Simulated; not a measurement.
# O2SeNd2, HSE06: a self-consistent calculation at fixed positions

Program: an electronic-structure code (development build), plane waves with its own PAW datasets. The cell is a known structure type with other elements put in, at an estimated volume. It was generated, and needn't be a real material.

## Input

Lengths are in Å, energies in eV and positions fractional. Keys for the starting density, mixing and convergence are left out.

```yaml
crystal:
  lattice:
    - [3.97863661, 0.0, 0.0]
    - [-1.98931781, 3.44560386, 0.0]
    - [0.0, 0.0, 6.84615865]
  atoms:
    - { symbol: O, position: [0.3333, 0.6667, 0.64], spin: 0.0 }
    - { symbol: O, position: [0.6667, 0.3333, 0.36], spin: 0.0 }
    - { symbol: Se, position: [0.0, 0.0, 0.0], spin: 0.0 }
    - { symbol: Nd, position: [0.3333, 0.6667, 0.29], spin: 3.0 }
    - { symbol: Nd, position: [0.6667, 0.3333, 0.71], spin: 3.0 }
kpoints:
  mp_grid: { grid: [2, 2, 1], shift: [0, 0, 0] }
magnetization:
  spin_polarized: true
scf:
  occupations: { method: fermi_dirac, width: 0.0121 }
hamiltonian:
  pseudopotentials: { kind: paw }
  xc: hse06
basis:
  ecutwfc: 420
```

## Result

The hybrid ran on the mesh above. Its free energy and density were then corrected to a 5×5×3 mesh, by adding the change that a PBE run showed between the two meshes.

- Free energy: -21283.6105 eV per cell, -4256.7221 eV per atom (its zero depends on the PAW datasets)
- Valence electrons: 56
- Spin: collinear
- Total spin moment of the cell: about 6.0 μB

Electrons near each atom are the smooth valence density's integral over a sphere (radii in Å: O 0.95, Se 1.40, Nd 1.40). The spheres may overlap, only waves up to 11 Å⁻¹ are summed, and the values aren't ionic charges. The spin moments are the program's own, from other spheres that don't overlap.

| Atom | Electrons | Spin moment, μB |
|---|---|---|
| O 1 | 5.74 | -0.02 |
| O 2 | 5.74 | -0.02 |
| Se 3 | 15.20 | -0.03 |
| Nd 4 | 11.51 | 2.90 |
| Nd 5 | 11.51 | 2.90 |

Long-wave Fourier components of the smooth valence density, as its integral over the cell times exp(-iG·r), in electrons:

| h k l | d, Å | Re | Im |
|---|---|---|---|
| 0 0 1 | 6.846 | 1.74 | 0.00 |
| 0 1 0 | 3.446 | -0.77 | 0.00 |
| 1 0 0 | 3.446 | -0.77 | 0.00 |
| 1 -1 0 | 3.446 | -0.79 | 0.00 |
| 0 0 2 | 3.423 | -3.23 | 0.00 |
| 0 1 1 | 3.078 | 21.0 | 0.00 |
| 0 1 -1 | 3.078 | 10.8 | 0.00 |
| 1 0 1 | 3.078 | 10.8 | 0.00 |
| 1 0 -1 | 3.078 | 21.0 | 0.00 |
| 1 -1 1 | 3.078 | 21.0 | 0.00 |
| 1 -1 -1 | 3.078 | 10.8 | 0.00 |
| 0 1 2 | 2.428 | 16.7 | 0.00 |
| 0 1 -2 | 2.428 | 11.6 | 0.00 |
| 1 0 2 | 2.428 | 11.6 | 0.00 |

This state isn't known to be the ground state. A hybrid can settle in a wrong state on a partly filled d or f shell, so these values are doubtful.
